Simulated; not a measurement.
# Eu2Pt2Ge6, PBE: a self-consistent calculation at fixed positions

Program: an electronic-structure code (development build), plane waves with its own PAW datasets. The cell matches entry 8102937 of the Crystallography Open Database, at 1.020 times its volume per atom.

## Input

Lengths are in Å, energies in eV and positions fractional. Keys for the starting density, mixing and convergence are left out.

```yaml
crystal:
  lattice:
    - [-2.24633086, 2.24633086, 5.06434797]
    - [2.24633086, -2.24633086, 5.06434797]
    - [4.49266172, 4.49266172, -10.12869593]
  atoms:
    - { symbol: Eu, position: [0.0, 0.0, 0.0], spin: 7.0 }
    - { symbol: Eu, position: [0.0, 0.0, 0.5], spin: -7.0 }
    - { symbol: Pt, position: [0.64751, 0.64751, 0.0] }
    - { symbol: Pt, position: [0.64751, 0.64751, 0.5] }
    - { symbol: Ge, position: [0.4045, 0.4045, 0.0] }
    - { symbol: Ge, position: [0.4045, 0.4045, 0.5] }
    - { symbol: Ge, position: [0.75688, 0.25688, 0.25] }
    - { symbol: Ge, position: [0.75688, 0.25688, 0.75] }
    - { symbol: Ge, position: [0.25688, 0.75688, 0.25] }
    - { symbol: Ge, position: [0.25688, 0.75688, 0.75] }
kpoints:
  mp_grid: { grid: [5, 5, 3], shift: [0.5, 0.5, 0.0] }
magnetization:
  spin_polarized: true
scf:
  occupations: { method: fermi_dirac, width: 0.0664 }
  lower_state_search: "off"
hamiltonian:
  pseudopotentials: { kind: paw }
  xc: pbe
basis:
  ecutwfc: 420
```

## Result

- Free energy: -68355.5425 eV per cell, -6835.5542 eV per atom (its zero depends on the PAW datasets)
- Energy extrapolated to zero smearing: -68355.5000 eV per cell
- Valence electrons: 154
- k-points at the start of the run: 24
- Spin: collinear
- Total spin moment of the cell: about 0.0 μB

Electrons near each atom are the smooth valence density's integral over a sphere (radii in Å: Eu 1.40, Pt 1.40, Ge 1.40). The spheres may overlap, only waves up to 11 Å⁻¹ are summed, and the values aren't ionic charges. The spin moments are the program's own, from other spheres that don't overlap.

| Atom | Electrons | Spin moment, μB |
|---|---|---|
| Eu 1 | 14.72 | 6.75 |
| Eu 2 | 14.72 | -6.75 |
| Pt 3 | 17.18 | 0.00 |
| Pt 4 | 17.18 | 0.00 |
| Ge 5 | 13.09 | 0.00 |
| Ge 6 | 13.09 | 0.00 |
| Ge 7 | 13.06 | 0.00 |
| Ge 8 | 13.06 | 0.00 |
| Ge 9 | 13.06 | 0.00 |
| Ge 10 | 13.06 | 0.00 |

Long-wave Fourier components of the smooth valence density, as its integral over the cell times exp(-iG·r), in electrons:

| h k l | d, Å | Re | Im |
|---|---|---|---|
| 1 1 -2 | 5.064 | -20.5 | -2.12 |
| 1 0 0 | 4.107 | -10.7 | 9.14 |
| 1 0 -2 | 4.107 | -10.7 | 9.14 |
| 0 1 -2 | 4.107 | -10.7 | 9.14 |
| 0 1 0 | 4.107 | -10.7 | 9.14 |
| 0 0 2 | 3.177 | 23.1 | 0.00 |
| 1 -1 0 | 3.177 | 23.2 | 0.00 |
| 2 1 -4 | 2.699 | 39.9 | -10.8 |
| 2 1 -2 | 2.699 | 39.9 | -10.8 |
| 1 2 -4 | 2.699 | 39.9 | -10.8 |
| 1 2 -2 | 2.699 | 39.9 | -10.8 |
| 1 1 -4 | 2.691 | 54.6 | -4.87 |
| 2 0 -2 | 2.691 | 54.6 | -4.86 |
| 1 1 0 | 2.691 | 54.6 | -4.88 |

This state isn't known to be the ground state.
